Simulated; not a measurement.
# PtCoF6, PBE +U: a self-consistent calculation at fixed positions

Program: an electronic-structure code (development build), plane waves with its own PAW datasets. The cell is strained, with displaced atoms. It was generated, and needn't be a real material.

## Input

Lengths are in Å, energies in eV and positions fractional. Keys for the starting density, mixing and convergence are left out.

```yaml
crystal:
  lattice:
    - [4.942105, 0.002555, -0.014414]
    - [-2.46884, 4.211927, -0.001918]
    - [-0.014746, -2.8185, 4.542879]
  atoms:
    - { symbol: Pt, position: [0.005027, 0.012378, 0.001507] }
    - { symbol: Co, position: [0.500315, 0.004525, 0.486344] }
    - { symbol: F, position: [0.256244, 0.902496, 0.777542] }
    - { symbol: F, position: [0.848645, 0.108342, 0.775083] }
    - { symbol: F, position: [0.620897, 0.494887, 0.740765] }
    - { symbol: F, position: [0.781134, 0.143062, 0.248887] }
    - { symbol: F, position: [0.109509, 0.890922, 0.239411] }
    - { symbol: F, position: [0.350901, 0.478222, 0.248109] }
kpoints:
  mp_grid: { grid: [5, 5, 4], shift: [0.0, 0.5, 0.5] }
magnetization:
  spin_polarized: true
scf:
  occupations: { method: fermi_dirac, width: 0.0193 }
hamiltonian:
  pseudopotentials: { kind: paw }
  xc: pbe
  hubbard:
    projectors: all-electron-ortho-atomic
    sites: [{ species: Co, l: d, u_eff: 5.47 }]
basis:
  ecutwfc: 420
```

## Result

- Free energy: -22491.6650 eV per cell, -2811.4581 eV per atom (its zero depends on the PAW datasets)
- Energy extrapolated to zero smearing: -22491.6650 eV per cell
- Valence electrons: 77
- k-points at the start of the run: 50
- Spin: collinear
- Total spin moment of the cell: about 3.0 μB

Electrons near each atom are the smooth valence density's integral over a sphere (radii in Å: Pt 1.40, Co 1.39, F 0.96). The spheres may overlap, only waves up to 11 Å⁻¹ are summed, and the values aren't ionic charges. The spin moments are the program's own, from other spheres that don't overlap.

| Atom | Electrons | Spin moment, μB |
|---|---|---|
| Pt 1 | 18.92 | 0.03 |
| Co 2 | 16.77 | 2.54 |
| F 3 | 6.82 | 0.02 |
| F 4 | 6.89 | 0.02 |
| F 5 | 6.78 | 0.03 |
| F 6 | 6.84 | 0.02 |
| F 7 | 6.87 | 0.03 |
| F 8 | 6.87 | 0.02 |

Eigenvalues of the Hubbard occupation matrices (spin up; spin down):

- Co 2 3d: 0.99 0.99 1.00 1.00 1.00; 0.04 0.08 0.09 0.99 0.99

Long-wave Fourier components of the smooth valence density, as the integral over the cell of the density times exp(-iG·r), in electrons:

| h k l | d, Å | Re | Im |
|---|---|---|---|
| 0 0 1 | 4.537 | 1.74 | -1.48 |
| 1 -1 0 | 4.070 | 0.87 | 0.15 |
| 1 0 0 | 4.061 | 0.33 | -0.09 |
| 0 1 -1 | 4.030 | 2.65 | -0.10 |
| 1 0 -1 | 3.626 | 32.2 | 1.13 |
| 1 -1 1 | 3.607 | 30.5 | 0.81 |
| 0 1 0 | 3.575 | 31.2 | -3.52 |
| 1 -1 -1 | 2.663 | 15.3 | 0.89 |
| 0 1 -2 | 2.653 | 15.8 | -3.74 |
| 1 0 1 | 2.651 | 17.0 | -2.90 |
| 2 -1 0 | 2.471 | 6.24 | -0.49 |
| 1 1 -1 | 2.443 | 8.61 | -1.76 |
| 1 -2 1 | 2.441 | 5.26 | 2.18 |
| 1 0 -2 | 2.302 | -3.70 | 0.74 |

This state isn't known to be the ground state.
